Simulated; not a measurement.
# Ag2ScSi2, a composed functional: a self-consistent calculation at fixed positions

Program: an electronic-structure code (development build), plane waves with its own PAW datasets. The cell is a known structure type with other elements put in, then strained and with its atoms displaced. It was generated, and needn't be a real material.

## Input

Lengths are in Å, energies in eV and positions fractional. Keys for the starting density, mixing and convergence are left out.

```yaml
crystal:
  lattice:
    - [0.024159, 4.207049, -0.027171]
    - [4.207692, 0.024159, -0.022994]
    - [2.142426, 2.146919, -4.883686]
  atoms:
    - { symbol: Ag, position: [0.785398, 0.293308, 0.51569] }
    - { symbol: Ag, position: [0.253943, 0.842875, 0.465153] }
    - { symbol: Sc, position: [0.974654, 0.96586, 0.99823] }
    - { symbol: Si, position: [0.384548, 0.458188, 0.290922] }
    - { symbol: Si, position: [0.576795, 0.623541, 0.742716] }
kpoints:
  mp_grid: { grid: [5, 5, 4], shift: [0.0, 0.0, 0.5] }
magnetization:
  spin_polarized: false
scf:
  occupations: { method: fermi_dirac }
  lower_state_search: "off"
hamiltonian:
  pseudopotentials: { kind: paw }
  xc: { exchange: { slater: 0.61, pbe: 0.39 }, correlation: vwn5 }
basis:
  ecutwfc: 420
```

## Result

- Free energy: -18427.0225 eV per cell, -3685.4045 eV per atom (its zero depends on the PAW datasets)
- Energy extrapolated to zero smearing: -18427.0002 eV per cell
- Valence electrons: 57
- k-points at the start of the run: 50
- Spin: not polarised

Electrons near each atom are the smooth valence density's integral over a sphere (radii in Å: Ag 1.40, Sc 1.40, Si 1.40). The spheres may overlap, only waves up to 11 Å⁻¹ are summed, and the values aren't ionic charges.

| Atom | Electrons |
|---|---|
| Ag 1 | 18.64 |
| Ag 2 | 18.64 |
| Sc 3 | 9.43 |
| Si 4 | 3.97 |
| Si 5 | 3.62 |

Long-wave Fourier components of the smooth valence density, as its integral over the cell times exp(-iG·r), in electrons:

| h k l | d, Å | Re | Im |
|---|---|---|---|
| 0 0 1 | 4.858 | -23.7 | -1.75 |
| 1 0 1 | 3.878 | -1.66 | 1.76 |
| 0 1 1 | 3.876 | 6.22 | 2.21 |
| 0 1 0 | 3.846 | 8.34 | 0.61 |
| 1 0 0 | 3.842 | 7.22 | 0.48 |
| 1 1 1 | 2.992 | -14.6 | 13.8 |
| 1 -1 0 | 2.958 | -14.9 | -6.83 |
| 1 0 2 | 2.582 | 15.6 | 0.85 |
| 0 1 2 | 2.580 | 3.00 | 1.84 |
| 1 1 2 | 2.567 | 23.6 | -6.52 |
| 0 1 -1 | 2.553 | 0.01 | 4.19 |
| 1 0 -1 | 2.550 | 7.42 | 0.73 |
| 1 1 0 | 2.529 | 24.0 | -9.54 |
| 1 -1 1 | 2.528 | 23.9 | 6.82 |

This state isn't known to be the ground state.
